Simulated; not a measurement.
# Li2Pd4O8, PBE: a self-consistent calculation at fixed positions

Program: an electronic-structure code (development build), plane waves with its own PAW datasets. The cell is a known structure type with other elements put in, at an estimated volume. It was generated, and needn't be a real material.

## Input

Lengths are in Å, energies in eV and positions fractional. Keys for the starting density, mixing and convergence are left out.

```yaml
crystal:
  lattice:
    - [0.0, 4.18491682, 4.18491682]
    - [4.18491682, 0.0, 4.18491682]
    - [4.18491682, 4.18491682, 0.0]
  atoms:
    - { symbol: Li, position: [0.0, 0.0, 0.0], spin: 0.0 }
    - { symbol: Li, position: [0.25, 0.25, 0.25], spin: 0.0 }
    - { symbol: Pd, position: [0.625, 0.625, 0.625], spin: 1.0 }
    - { symbol: Pd, position: [0.125, 0.625, 0.625], spin: 1.0 }
    - { symbol: Pd, position: [0.625, 0.625, 0.125], spin: 1.0 }
    - { symbol: Pd, position: [0.625, 0.125, 0.625], spin: 1.0 }
    - { symbol: O, position: [0.3859, 0.3859, 0.3859], spin: 0.0 }
    - { symbol: O, position: [0.4077, 0.8641, 0.8641], spin: 0.0 }
    - { symbol: O, position: [0.3859, 0.3859, 0.8423], spin: 0.0 }
    - { symbol: O, position: [0.8641, 0.4077, 0.8641], spin: 0.0 }
    - { symbol: O, position: [0.8423, 0.3859, 0.3859], spin: 0.0 }
    - { symbol: O, position: [0.8641, 0.8641, 0.8641], spin: 0.0 }
    - { symbol: O, position: [0.3859, 0.8423, 0.3859], spin: 0.0 }
    - { symbol: O, position: [0.8641, 0.8641, 0.4077], spin: 0.0 }
kpoints:
  mp_grid: { grid: [4, 4, 4], shift: [0.0, 0.0, 0.0] }
magnetization:
  spin_polarized: true
scf:
  occupations: { method: fermi_dirac }
hamiltonian:
  pseudopotentials: { kind: paw }
  xc: pbe
basis:
  ecutwfc: 420
```

## Result

- Free energy: -32830.1484 eV per cell, -2345.0106 eV per atom (its zero depends on the PAW datasets)
- Energy extrapolated to zero smearing: -32829.9942 eV per cell
- Valence electrons: 126
- k-points at the start of the run: 8
- Spin: collinear, with every site's spin moment under 0.01 μB

Electrons near each atom are the smooth valence density's integral over a sphere (radii in Å: Li 1.40, Pd 1.40, O 0.95). The spheres may overlap, only waves up to 11 Å⁻¹ are summed, and the values aren't ionic charges.

| Atom | Electrons |
|---|---|
| Li 1 | 3.53 |
| Li 2 | 3.53 |
| Pd 3 | 18.03 |
| Pd 4 | 18.03 |
| Pd 5 | 18.03 |
| Pd 6 | 18.03 |
| O 7 | 5.69 |
| O 8 | 5.69 |
| O 9 | 5.69 |
| O 10 | 5.69 |
| O 11 | 5.69 |
| O 12 | 5.69 |
| O 13 | 5.69 |
| O 14 | 5.69 |

Long-wave Fourier components of the smooth valence density, as its integral over the cell times exp(-iG·r), in electrons:

| h k l | d, Å | Re | Im |
|---|---|---|---|
| 0 0 1 | 4.832 | -21.7 | 21.7 |
| 0 1 0 | 4.832 | -21.7 | 21.7 |
| 1 0 0 | 4.832 | -21.7 | 21.7 |
| 1 1 1 | 4.832 | -21.7 | -21.7 |
| 0 1 -1 | 2.959 | 4.40 | 0.00 |
| 1 0 -1 | 2.959 | 4.40 | 0.00 |
| 1 1 2 | 2.959 | 4.40 | 0.00 |
| 1 2 1 | 2.959 | 4.40 | 0.00 |
| 1 -1 0 | 2.959 | 4.40 | 0.00 |
| 2 1 1 | 2.959 | 4.40 | 0.00 |
| 1 1 -1 | 2.524 | 14.9 | -14.9 |
| 1 2 0 | 2.524 | 14.9 | 14.9 |
| 2 1 0 | 2.524 | 14.9 | 14.9 |
| 2 2 1 | 2.524 | 14.9 | -14.9 |

This state isn't known to be the ground state.
